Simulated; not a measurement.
# Mn2Ni4O8, r2SCAN: a self-consistent calculation at fixed positions

Program: an electronic-structure code (development build), plane waves with its own PAW datasets. The cell is a known structure type with other elements put in, at an estimated volume. It was generated, and needn't be a real material.

## Input

Lengths are in Å, energies in eV and positions fractional. Keys for the starting density, mixing and convergence are left out.

```yaml
crystal:
  lattice:
    - [0.0, 4.09993604, 4.09993604]
    - [4.09993604, 0.0, 4.09993604]
    - [4.09993604, 4.09993604, 0.0]
  atoms:
    - { symbol: Mn, position: [0.125, 0.125, 0.125] }
    - { symbol: Mn, position: [0.875, 0.875, 0.875] }
    - { symbol: Ni, position: [0.5, 0.5, 0.5] }
    - { symbol: Ni, position: [0.0, 0.5, 0.5] }
    - { symbol: Ni, position: [0.5, 0.5, 0.0] }
    - { symbol: Ni, position: [0.5, 0.0, 0.5] }
    - { symbol: O, position: [0.2648, 0.2648, 0.2648] }
    - { symbol: O, position: [0.2944, 0.7352, 0.7352] }
    - { symbol: O, position: [0.2648, 0.2648, 0.7056] }
    - { symbol: O, position: [0.7352, 0.2944, 0.7352] }
    - { symbol: O, position: [0.7056, 0.2648, 0.2648] }
    - { symbol: O, position: [0.7352, 0.7352, 0.7352] }
    - { symbol: O, position: [0.2648, 0.7056, 0.2648] }
    - { symbol: O, position: [0.7352, 0.7352, 0.2944] }
kpoints:
  mp_grid: { grid: [4, 4, 4], shift: [0.0, 0.0, 0.0] }
magnetization:
  spin_polarized: false
scf:
  occupations: { method: fermi_dirac }
  lower_state_search: "off"
hamiltonian:
  pseudopotentials: { kind: paw }
  xc: r2scan
basis:
  ecutwfc: 500
```

## Result

- Free energy: -35730.1764 eV per cell, -2552.1555 eV per atom (its zero depends on the PAW datasets)
- Energy extrapolated to zero smearing: -35729.9889 eV per cell
- Valence electrons: 150
- k-points at the start of the run: 8
- Spin: not polarised

Electrons near each atom are the smooth valence density's integral over a sphere (radii in Å: Mn 1.40, Ni 1.38, O 0.95). The spheres may overlap, only waves up to 11 Å⁻¹ are summed, and the values aren't ionic charges.

| Atom | Electrons |
|---|---|
| Mn 1 | 14.69 |
| Mn 2 | 14.69 |
| Ni 3 | 18.57 |
| Ni 4 | 18.57 |
| Ni 5 | 18.57 |
| Ni 6 | 18.57 |
| O 7 | 5.71 |
| O 8 | 5.71 |
| O 9 | 5.71 |
| O 10 | 5.71 |
| O 11 | 5.71 |
| O 12 | 5.71 |
| O 13 | 5.71 |
| O 14 | 5.71 |

Long-wave Fourier components of the smooth valence density, as its integral over the cell times exp(-iG·r), in electrons:

| h k l | d, Å | Re | Im |
|---|---|---|---|
| 0 0 1 | 4.734 | -19.6 | 0.00 |
| 0 1 0 | 4.734 | -19.6 | 0.00 |
| 1 0 0 | 4.734 | -19.6 | 0.00 |
| 1 1 1 | 4.734 | 19.6 | 0.00 |
| 0 1 -1 | 2.899 | 21.3 | 0.00 |
| 1 0 -1 | 2.899 | 21.3 | 0.00 |
| 1 1 2 | 2.899 | -21.3 | 0.00 |
| 1 -1 0 | 2.899 | 21.3 | 0.00 |
| 1 2 1 | 2.899 | -21.3 | 0.00 |
| 2 1 1 | 2.899 | -21.3 | 0.00 |
| 0 1 2 | 2.472 | -35.8 | 0.00 |
| 0 2 1 | 2.472 | -35.8 | 0.00 |
| 1 0 2 | 2.472 | -35.8 | 0.00 |
| 1 1 -1 | 2.472 | 35.8 | 0.00 |

This state isn't known to be the ground state.
